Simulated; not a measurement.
# NH2, r2SCANh: a self-consistent calculation at fixed positions

Program: an electronic-structure code (development build), plane waves with its own PAW datasets. The system is an isolated atom, molecule or cluster in a periodic box.

## Input

Lengths are in Å, energies in eV and positions fractional. Keys for the starting density, mixing and convergence are left out.

```yaml
crystal:
  lattice:
    - [9.057783, 0.0, 0.0]
    - [0.0, 8.907217, 0.0]
    - [0.0, 0.0, 10.22286]
  atoms:
    - { symbol: "N", position: [0.492312263, 0.465434286, 0.496754378], spin: 1.0 }
    - { symbol: H, position: [0.507687737, 0.530479663, 0.419521427] }
    - { symbol: H, position: [0.498564527, 0.534565714, 0.580478573] }
kpoints:
  mp_grid: { grid: [1, 1, 1], shift: [0, 0, 0] }
magnetization:
  spin_polarized: true
scf:
  occupations: { method: fermi_dirac }
hamiltonian:
  pseudopotentials: { kind: paw }
  xc: r2scanh
basis:
  ecutwfc: 500
```

## Result

- Free energy: -415.0973 eV per cell, -138.3658 eV per atom (its zero depends on the PAW datasets)
- Valence electrons: 7
- k-points at the start of the run: 1
- Spin: collinear
- Total spin moment of the cell: about 1.0 μB

Electrons near each atom are the smooth valence density's integral over a sphere (radii in Å: N 1.02, H 0.66). The spheres may overlap, only waves up to 11 Å⁻¹ are summed, and the values aren't ionic charges. The spin moments are the program's own, from other spheres that don't overlap.

| Atom | Electrons | Spin moment, μB |
|---|---|---|
| N 1 | 4.98 | 0.23 |
| H 2 | 1.03 | -0.01 |
| H 3 | 0.90 | -0.01 |

Long-wave Fourier components of the smooth valence density, as its integral over the cell times exp(-iG·r), in electrons:

| h k l | d, Å | Re | Im |
|---|---|---|---|
| 0 0 1 | 10.223 | -6.55 | -0.10 |
| 1 0 0 | 9.058 | -6.65 | -0.23 |
| 0 1 0 | 8.907 | -6.44 | -0.86 |
| 1 0 1 | 6.779 | 6.24 | 0.32 |
| 1 0 -1 | 6.779 | 6.21 | 0.13 |
| 0 1 1 | 6.716 | 6.00 | 0.95 |
| 0 1 -1 | 6.716 | 6.06 | 0.76 |
| 1 1 0 | 6.351 | 6.05 | 1.02 |
| 1 -1 0 | 6.351 | 6.20 | -0.60 |
| 1 1 1 | 5.395 | -5.65 | -1.09 |
| 1 1 -1 | 5.395 | -5.68 | -0.92 |
| 1 -1 1 | 5.395 | -5.85 | 0.51 |
| 1 -1 -1 | 5.395 | -5.76 | 0.70 |
| 0 0 2 | 5.111 | 5.38 | 0.18 |

This state isn't known to be the ground state.
